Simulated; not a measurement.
# Au4Sn8, LDA: a self-consistent calculation at fixed positions

Program: an electronic-structure code (development build), plane waves with its own PAW datasets. The cell is a known structure type with other elements put in, at an estimated volume. It was generated, and needn't be a real material.

## Input

Lengths are in Å, energies in eV and positions fractional. Keys for the starting density, mixing and convergence are left out.

```yaml
crystal:
  lattice:
    - [6.38495, 0.0, 0.0]
    - [0.0, 6.38495, 0.0]
    - [0.0, 0.0, 6.38495]
  atoms:
    - { symbol: Au, position: [0.0, 0.0, 0.0] }
    - { symbol: Au, position: [0.5, 0.0, 0.5] }
    - { symbol: Au, position: [0.5, 0.5, 0.0] }
    - { symbol: Au, position: [0.0, 0.5, 0.5] }
    - { symbol: Sn, position: [0.3753, 0.3753, 0.3753] }
    - { symbol: Sn, position: [0.1247, 0.6247, 0.8753] }
    - { symbol: Sn, position: [0.8753, 0.1247, 0.6247] }
    - { symbol: Sn, position: [0.6247, 0.8753, 0.1247] }
    - { symbol: Sn, position: [0.6247, 0.6247, 0.6247] }
    - { symbol: Sn, position: [0.8753, 0.3753, 0.1247] }
    - { symbol: Sn, position: [0.1247, 0.8753, 0.3753] }
    - { symbol: Sn, position: [0.3753, 0.1247, 0.8753] }
kpoints:
  mp_grid: { grid: [3, 3, 3], shift: [0.5, 0.5, 0.5] }
magnetization:
  spin_polarized: false
scf:
  occupations: { method: fermi_dirac }
  lower_state_search: "off"
hamiltonian:
  pseudopotentials: { kind: paw }
  xc: lda
basis:
  ecutwfc: 420
```

## Result

- Free energy: -98497.0945 eV per cell, -8208.0912 eV per atom (its zero depends on the PAW datasets)
- Energy extrapolated to zero smearing: -98496.9825 eV per cell
- Valence electrons: 188
- k-points at the start of the run: 4
- Spin: not polarised

Electrons near each atom are the smooth valence density's integral over a sphere (radii in Å: Au 1.40, Sn 1.40). The spheres may overlap, only waves up to 11 Å⁻¹ are summed, and the values aren't ionic charges.

| Atom | Electrons |
|---|---|
| Au 1 | 18.20 |
| Au 2 | 18.20 |
| Au 3 | 18.20 |
| Au 4 | 18.20 |
| Sn 5 | 12.42 |
| Sn 6 | 12.42 |
| Sn 7 | 12.42 |
| Sn 8 | 12.42 |
| Sn 9 | 12.42 |
| Sn 10 | 12.42 |
| Sn 11 | 12.42 |
| Sn 12 | 12.42 |

Long-wave Fourier components of the smooth valence density, as its integral over the cell times exp(-iG·r), in electrons:

| h k l | d, Å | Re | Im |
|---|---|---|---|
| 1 1 1 | 3.686 | 27.4 | 0.00 |
| 1 1 -1 | 3.686 | 27.4 | 0.00 |
| 1 -1 1 | 3.686 | 27.4 | 0.00 |
| 1 -1 -1 | 3.686 | 27.4 | 0.00 |
| 0 0 2 | 3.192 | 49.7 | 0.00 |
| 0 2 0 | 3.192 | 49.7 | 0.00 |
| 2 0 0 | 3.192 | 49.7 | 0.00 |
| 0 2 1 | 2.855 | 43.9 | 0.00 |
| 0 2 -1 | 2.855 | -43.9 | 0.00 |
| 1 0 2 | 2.855 | 43.9 | 0.00 |
| 1 0 -2 | 2.855 | -43.9 | 0.00 |
| 2 1 0 | 2.855 | 43.9 | 0.00 |
| 2 -1 0 | 2.855 | -43.9 | 0.00 |
| 1 1 2 | 2.607 | -28.5 | 0.00 |

This state isn't known to be the ground state.
